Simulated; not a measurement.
# Ba2YO6Re, a composed functional: a self-consistent calculation at fixed positions

Program: an electronic-structure code (development build), plane waves with its own PAW datasets. The cell is a slab in vacuum. It was generated, and needn't be a real material.

## Input

Lengths are in Å, energies in eV and positions fractional. Keys for the starting density, mixing and convergence are left out.

```yaml
crystal:
  lattice:
    - [5.785791, 0.0, 0.0]
    - [2.976239, -5.107314, 0.0]
    - [0.0, 0.0, 20.56158554]
  atoms:
    - { symbol: Ba, position: [0.533865, 0.539195, 0.58643388] }
    - { symbol: Ba, position: [0.886007, 0.876109, 0.47059469] }
    - { symbol: "Y", position: [0.530152, 0.548222, 0.41339225] }
    - { symbol: O, position: [0.03948, 0.545416, 0.58660776] }
    - { symbol: O, position: [0.375711, 0.379888, 0.46947626] }
    - { symbol: O, position: [0.374053, 0.876281, 0.47066834] }
    - { symbol: O, position: [0.035109, 0.040134, 0.58548249] }
    - { symbol: O, position: [0.522309, 0.054303, 0.58581658] }
    - { symbol: O, position: [0.875539, 0.378682, 0.47026061] }
    - { symbol: Re, position: [0.203874, 0.204928, 0.52874625] }
kpoints:
  mp_grid: { grid: [4, 4, 1], shift: [0.5, 0.0, 0.0] }
magnetization:
  spin_polarized: false
scf:
  occupations: { method: gaussian, width: 0.0116 }
  lower_state_search: "off"
hamiltonian:
  pseudopotentials: { kind: paw }
  xc:
    exchange: { pbe: { weight: 1.0, kappa: 0.519, mu: 0.1564 } }
    correlation: pbe
efield:
  axis: 3
  dipole_correction: true
  amplitude: -0.119
basis:
  ecutwfc: 420
```

## Result

- Free energy: -29706.5003 eV per cell, -2970.6500 eV per atom (its zero depends on the PAW datasets)
- Energy extrapolated to zero smearing: -29706.4998 eV per cell
- Valence electrons: 82
- k-points at the start of the run: 8
- Spin: not polarised

Electrons near each atom are the smooth valence density's integral over a sphere (radii in Å: Ba 1.40, Y 1.40, O 0.95, Re 1.40). The spheres may overlap, only waves up to 11 Å⁻¹ are summed, and the values aren't ionic charges.

| Atom | Electrons |
|---|---|
| Ba 1 | 7.32 |
| Ba 2 | 7.36 |
| Y 3 | 9.40 |
| O 4 | 5.47 |
| O 5 | 5.68 |
| O 6 | 5.69 |
| O 7 | 5.49 |
| O 8 | 5.52 |
| O 9 | 5.68 |
| Re 10 | 13.74 |

Long-wave Fourier components of the smooth valence density, as its integral over the cell times exp(-iG·r), in electrons:

| h k l | d, Å | Re | Im |
|---|---|---|---|
| 0 0 1 | 20.562 | -74.6 | 6.30 |
| 0 0 2 | 10.281 | 55.2 | -10.1 |
| 0 0 3 | 6.854 | -30.7 | 9.51 |
| 0 0 4 | 5.140 | 8.32 | -4.51 |
| 0 1 0 | 5.107 | -4.77 | -8.09 |
| 1 1 0 | 5.069 | -1.28 | -9.07 |
| 1 0 0 | 4.999 | -4.30 | -9.78 |
| 0 1 1 | 4.957 | 6.88 | 12.2 |
| 0 1 -1 | 4.957 | 0.27 | 4.26 |
| 1 1 1 | 4.922 | 1.51 | 3.47 |
| 1 1 -1 | 4.922 | 2.98 | 13.4 |
| 1 0 1 | 4.857 | 6.09 | 13.7 |
| 1 0 -1 | 4.857 | 0.23 | 5.65 |
| 0 1 2 | 4.574 | -6.50 | -15.3 |

This state isn't known to be the ground state.
